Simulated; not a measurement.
# Ir2, PBE0: a self-consistent calculation at fixed positions

Program: an electronic-structure code (development build), plane waves with its own PAW datasets. The cell is a known structure type with other elements put in, then strained and with its atoms displaced. It was generated, and needn't be a real material.

## Input

Lengths are in Å, energies in eV and positions fractional. Keys for the starting density, mixing and convergence are left out.

```yaml
crystal:
  lattice:
    - [1.380288, 2.43734, 0.022047]
    - [-1.388739, 2.442219, -0.010248]
    - [0.050996, 0.010756, 4.522704]
  atoms:
    - { symbol: Ir, position: [0.32286, 0.28621, 0.209144] }
    - { symbol: Ir, position: [0.694462, 0.731567, 0.732246] }
kpoints:
  mp_grid: { grid: [5, 5, 3], shift: [0, 0, 0] }
magnetization:
  spin_polarized: false
scf:
  occupations: { method: fermi_dirac }
hamiltonian:
  pseudopotentials: { kind: paw }
  xc: pbe0
basis:
  ecutwfc: 420
```

## Result

The hybrid ran on the mesh above. Its free energy and density were then corrected to a 7×7×4 mesh, by adding the change that a PBE run showed between the two meshes.

- Free energy: -23867.7062 eV per cell, -11933.8531 eV per atom (its zero depends on the PAW datasets)
- Valence electrons: 34
- k-points at the start of the run: 38
- Spin: not polarised

Electrons near each atom are the smooth valence density's integral over a sphere (radii in Å: Ir 1.40). The spheres may overlap, only waves up to 11 Å⁻¹ are summed, and the values aren't ionic charges.

| Atom | Electrons |
|---|---|
| Ir 1 | 16.03 |
| Ir 2 | 16.03 |

Long-wave Fourier components of the smooth valence density, as its integral over the cell times exp(-iG·r), in electrons:

| h k l | d, Å | Re | Im |
|---|---|---|---|
| 0 0 1 | 4.522 | 1.88 | 0.35 |
| 1 1 0 | 2.440 | -12.9 | 1.43 |
| 0 1 0 | 2.412 | -2.56 | 0.14 |
| 1 0 0 | 2.404 | -5.94 | 0.32 |
| 0 0 2 | 2.261 | -12.7 | -4.91 |
| 1 1 1 | 2.151 | 6.10 | 0.45 |
| 0 1 -1 | 2.144 | 12.0 | -2.94 |
| 1 1 -1 | 2.143 | -7.34 | 2.23 |
| 1 0 1 | 2.143 | -12.0 | -1.56 |
| 0 1 1 | 2.112 | -12.3 | -1.58 |
| 1 0 -1 | 2.103 | 10.7 | -2.59 |
| 1 0 2 | 1.666 | 1.84 | 0.60 |
| 0 1 -2 | 1.664 | 2.21 | -1.00 |
| 1 1 2 | 1.662 | 6.72 | 1.77 |

This state isn't known to be the ground state.
